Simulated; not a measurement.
# Rb4Se6Si2, PBE: a self-consistent calculation at fixed positions

Program: an electronic-structure code (development build), plane waves with its own PAW datasets. The cell is a known structure type with other elements put in, then strained and with its atoms displaced. It was generated, and needn't be a real material.

## Input

Lengths are in Å, energies in eV and positions fractional. Keys for the starting density, mixing and convergence are left out.

```yaml
crystal:
  lattice:
    - [0.009787, 6.93189, -0.013308]
    - [6.716169, -3.456513, 0.003037]
    - [-1.137338, 3.479443, -7.888459]
  atoms:
    - { symbol: Rb, position: [0.59531, 0.835788, 0.644168] }
    - { symbol: Rb, position: [0.447269, 0.171893, 0.357919] }
    - { symbol: Rb, position: [0.786285, 0.44505, 0.815069] }
    - { symbol: Rb, position: [0.144704, 0.552694, 0.199152] }
    - { symbol: Se, position: [0.106892, 0.852289, 0.609137] }
    - { symbol: Se, position: [0.906492, 0.197554, 0.365748] }
    - { symbol: Se, position: [0.254092, 0.329303, 0.778191] }
    - { symbol: Se, position: [0.696757, 0.638423, 0.224993] }
    - { symbol: Se, position: [0.173794, 0.977759, 0.001441] }
    - { symbol: Se, position: [0.81828, 0.037134, 0.988622] }
    - { symbol: Si, position: [0.120814, 0.063953, 0.842115] }
    - { symbol: Si, position: [0.894075, 0.949757, 0.186142] }
kpoints:
  mp_grid: { grid: [3, 3, 3], shift: [0.5, 0.0, 0.5] }
magnetization:
  spin_polarized: false
scf:
  occupations: { method: fermi_dirac }
  lower_state_search: "off"
hamiltonian:
  pseudopotentials: { kind: paw }
  xc: pbe
basis:
  ecutwfc: 420
```

## Result

- Free energy: -47158.9501 eV per cell, -3929.9125 eV per atom (its zero depends on the PAW datasets)
- Energy extrapolated to zero smearing: -47158.9501 eV per cell
- Valence electrons: 140
- k-points at the start of the run: 14
- Spin: not polarised

Electrons near each atom are the smooth valence density's integral over a sphere (radii in Å: Rb 1.40, Se 1.40, Si 1.40). The spheres may overlap, only waves up to 11 Å⁻¹ are summed, and the values aren't ionic charges.

| Atom | Electrons |
|---|---|
| Rb 1 | 7.46 |
| Rb 2 | 7.50 |
| Rb 3 | 7.46 |
| Rb 4 | 7.49 |
| Se 5 | 15.23 |
| Se 6 | 15.37 |
| Se 7 | 15.45 |
| Se 8 | 15.21 |
| Se 9 | 15.93 |
| Se 10 | 15.64 |
| Si 11 | 5.82 |
| Si 12 | 4.81 |

Long-wave Fourier components of the smooth valence density, as its integral over the cell times exp(-iG·r), in electrons:

| h k l | d, Å | Re | Im |
|---|---|---|---|
| 0 0 1 | 7.882 | 12.2 | -1.23 |
| 0 1 0 | 6.652 | 24.9 | -5.67 |
| 1 0 0 | 5.860 | 28.5 | 1.30 |
| 1 -1 1 | 5.860 | 20.9 | 6.66 |
| 1 0 1 | 5.616 | 31.4 | 1.77 |
| 1 -1 0 | 5.591 | 24.4 | -0.45 |
| 0 1 -1 | 5.485 | 6.40 | -7.42 |
| 0 1 1 | 4.760 | 11.1 | 3.30 |
| 1 -1 2 | 4.136 | -24.5 | -6.90 |
| 1 0 -1 | 4.127 | -18.4 | 0.40 |
| 0 0 2 | 3.941 | -10.2 | 3.33 |
| 1 0 2 | 3.878 | 4.80 | -1.63 |
| 1 -1 -1 | 3.862 | 6.39 | -2.74 |
| 1 1 0 | 3.741 | 11.3 | -8.21 |

This state isn't known to be the ground state.
